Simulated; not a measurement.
# CuSi, PBE: a self-consistent calculation at fixed positions

Program: an electronic-structure code (development build), plane waves with its own PAW datasets. The cell is a known structure type with other elements put in, then strained and with its atoms displaced. It was generated, and needn't be a real material.

## Input

Lengths are in Å, energies in eV and positions fractional. Keys for the starting density, mixing and convergence are left out.

```yaml
crystal:
  lattice:
    - [0.039343, 3.409622, 0.00114]
    - [3.475581, 0.039343, 0.037698]
    - [1.727872, 1.723587, -2.646408]
  atoms:
    - { symbol: Cu, position: [0.403979, 0.430938, 0.138001] }
    - { symbol: Si, position: [0.972039, 0.019089, 0.004401] }
kpoints:
  mp_grid: { grid: [6, 6, 7], shift: [0.0, 0.5, 0.5] }
magnetization:
  spin_polarized: false
scf:
  occupations: { method: fermi_dirac }
  lower_state_search: "off"
hamiltonian:
  pseudopotentials: { kind: paw }
  xc: pbe
basis:
  ecutwfc: 420
```

## Result

- Free energy: -7260.1147 eV per cell, -3630.0574 eV per atom (its zero depends on the PAW datasets)
- Energy extrapolated to zero smearing: -7260.0992 eV per cell
- Valence electrons: 23
- k-points at the start of the run: 126
- Spin: not polarised

Electrons near each atom are the smooth valence density's integral over a sphere (radii in Å: Cu 1.40, Si 1.40). The spheres may overlap, only waves up to 11 Å⁻¹ are summed, and the values aren't ionic charges.

| Atom | Electrons |
|---|---|
| Cu 1 | 18.74 |
| Si 2 | 3.26 |

Long-wave Fourier components of the smooth valence density, as its integral over the cell times exp(-iG·r), in electrons:

| h k l | d, Å | Re | Im |
|---|---|---|---|
| 0 1 0 | 2.940 | -12.1 | -6.22 |
| 0 1 1 | 2.882 | -12.0 | 5.87 |
| 1 0 0 | 2.872 | -10.8 | -7.96 |
| 1 0 1 | 2.872 | -12.9 | 3.88 |
| 0 0 1 | 2.665 | 9.50 | -10.5 |
| 1 1 1 | 2.462 | 13.3 | 2.23 |
| 1 -1 0 | 2.406 | 13.0 | 2.26 |
| 1 1 0 | 1.823 | 5.24 | 9.00 |
| 1 -1 1 | 1.799 | 7.82 | -6.66 |
| 1 1 2 | 1.794 | 7.82 | -6.62 |
| 1 -1 -1 | 1.773 | 5.09 | 8.74 |
| 0 2 1 | 1.737 | 9.89 | 0.04 |
| 2 0 1 | 1.704 | 9.15 | 3.23 |
| 0 1 -1 | 1.596 | -2.59 | -8.85 |

This state isn't known to be the ground state.
